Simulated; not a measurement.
# Dy2Au2, PBE: a self-consistent calculation at fixed positions

Program: an electronic-structure code (development build), plane waves with its own PAW datasets. The cell matches entry 1510119 of the Crystallography Open Database, at 0.971 times its volume per atom.

## Input

Lengths are in Å, energies in eV and positions fractional. Keys for the starting density, mixing and convergence are left out.

```yaml
crystal:
  lattice:
    - [7.03953765, 0.0, 0.0]
    - [0.0, 3.51976882, 0.0]
    - [0.0, 0.0, 3.51976882]
  atoms:
    - { symbol: Dy, position: [0.25, 0.5, 0.5] }
    - { symbol: Dy, position: [0.75, 0.5, 0.5] }
    - { symbol: Au, position: [0.0, 0.0, 0.0] }
    - { symbol: Au, position: [0.5, 0.0, 0.0] }
kpoints:
  mp_grid: { grid: [3, 5, 5], shift: [0.5, 0.0, 0.0] }
magnetization:
  spin_polarized: true
scf:
  occupations: { method: fermi_dirac }
hamiltonian:
  pseudopotentials: { kind: paw }
  xc: pbe
basis:
  ecutwfc: 420
```

## Result

- Free energy: -47512.7947 eV per cell, -11878.1987 eV per atom (its zero depends on the PAW datasets)
- Energy extrapolated to zero smearing: -47512.6184 eV per cell
- Valence electrons: 78
- k-points at the start of the run: 38 (the crystal's symmetry wasn't imposed)
- Spin: collinear
- Total spin moment of the cell: about 9.4 μB

Electrons near each atom are the smooth valence density's integral over a sphere (radii in Å: Dy 1.40, Au 1.40). The spheres may overlap, only waves up to 11 Å⁻¹ are summed, and the values aren't ionic charges. The spin moments are the program's own, from other spheres that don't overlap.

| Atom | Electrons | Spin moment, μB |
|---|---|---|
| Dy 1 | 17.86 | 4.63 |
| Dy 2 | 17.86 | 4.63 |
| Au 3 | 17.93 | 0.00 |
| Au 4 | 17.93 | 0.00 |

Long-wave Fourier components of the smooth valence density, as its integral over the cell times exp(-iG·r), in electrons:

| h k l | d, Å | Re | Im |
|---|---|---|---|
| 2 0 0 | 3.520 | -1.31 | 0.00 |
| 0 0 1 | 3.520 | -1.32 | 0.00 |
| 0 1 0 | 3.520 | -1.33 | 0.00 |
| 2 0 1 | 2.489 | 40.9 | 0.00 |
| 2 0 -1 | 2.489 | 40.9 | 0.00 |
| 2 1 0 | 2.489 | 40.9 | 0.00 |
| 2 -1 0 | 2.489 | 40.9 | 0.00 |
| 0 1 1 | 2.489 | 40.9 | 0.00 |
| 0 1 -1 | 2.489 | 40.9 | 0.00 |
| 2 1 1 | 2.032 | -3.42 | 0.00 |
| 2 1 -1 | 2.032 | -3.44 | 0.00 |
| 2 -1 1 | 2.032 | -3.42 | 0.00 |
| 2 -1 -1 | 2.032 | -3.44 | 0.00 |
| 4 0 0 | 1.760 | 25.4 | 0.00 |

This state isn't known to be the ground state. An open f shell has many self-consistent states, and a run often ends in a higher one.
